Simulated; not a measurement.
# ThCo2, PBE: a self-consistent calculation at fixed positions

Program: an electronic-structure code (development build), plane waves with its own PAW datasets. The cell is strained, with displaced atoms. It was generated, and needn't be a real material.

## Input

Lengths are in Å, energies in eV and positions fractional. Keys for the starting density, mixing and convergence are left out.

```yaml
crystal:
  lattice:
    - [-0.016472, 4.069756, 0.029838]
    - [4.159902, -0.016472, -0.010654]
    - [2.084664, 1.990375, -4.942414]
  atoms:
    - { symbol: Th, position: [0.016558, 0.994542, 0.979026] }
    - { symbol: Co, position: [0.775174, 0.219938, 0.526679], spin: 3.0 }
    - { symbol: Co, position: [0.322874, 0.766797, 0.487796], spin: 3.0 }
kpoints:
  mp_grid: { grid: [5, 5, 4], shift: [0.0, 0.5, 0.0] }
magnetization:
  spin_polarized: true
scf:
  occupations: { method: fermi_dirac, width: 0.0497 }
hamiltonian:
  pseudopotentials: { kind: paw }
  xc: pbe
basis:
  ecutwfc: 420
```

## Result

- Free energy: -23483.2347 eV per cell, -7827.7449 eV per atom (its zero depends on the PAW datasets)
- Energy extrapolated to zero smearing: -23483.2122 eV per cell
- Valence electrons: 46
- k-points at the start of the run: 51
- Spin: collinear
- Total spin moment of the cell: about 2.3 μB

Electrons near each atom are the smooth valence density's integral over a sphere (radii in Å: Th 1.40, Co 1.39). The spheres may overlap, only waves up to 11 Å⁻¹ are summed, and the values aren't ionic charges. The spin moments are the program's own, from other spheres that don't overlap.

| Atom | Electrons | Spin moment, μB |
|---|---|---|
| Th 1 | 8.42 | -0.24 |
| Co 2 | 16.13 | 1.44 |
| Co 3 | 16.09 | 1.54 |

Long-wave Fourier components of the smooth valence density, as its integral over the cell times exp(-iG·r), in electrons:

| h k l | d, Å | Re | Im |
|---|---|---|---|
| 0 0 1 | 4.952 | -22.5 | 2.40 |
| 0 1 1 | 3.842 | 4.89 | 0.96 |
| 0 1 0 | 3.828 | 9.76 | 0.34 |
| 1 0 0 | 3.783 | 1.50 | 0.69 |
| 1 0 1 | 3.745 | 6.13 | -0.09 |
| 1 -1 0 | 2.921 | -19.6 | 7.98 |
| 1 1 1 | 2.897 | -19.5 | 7.69 |
| 0 1 2 | 2.592 | 0.32 | 0.91 |
| 1 0 -1 | 2.582 | 8.59 | -2.27 |
| 0 1 -1 | 2.579 | -3.47 | -0.82 |
| 1 0 2 | 2.546 | 4.52 | -0.46 |
| 1 -1 -1 | 2.531 | 24.0 | -7.39 |
| 1 1 0 | 2.508 | 23.3 | -5.81 |
| 1 -1 1 | 2.500 | 23.1 | -8.65 |

This state isn't known to be the ground state.
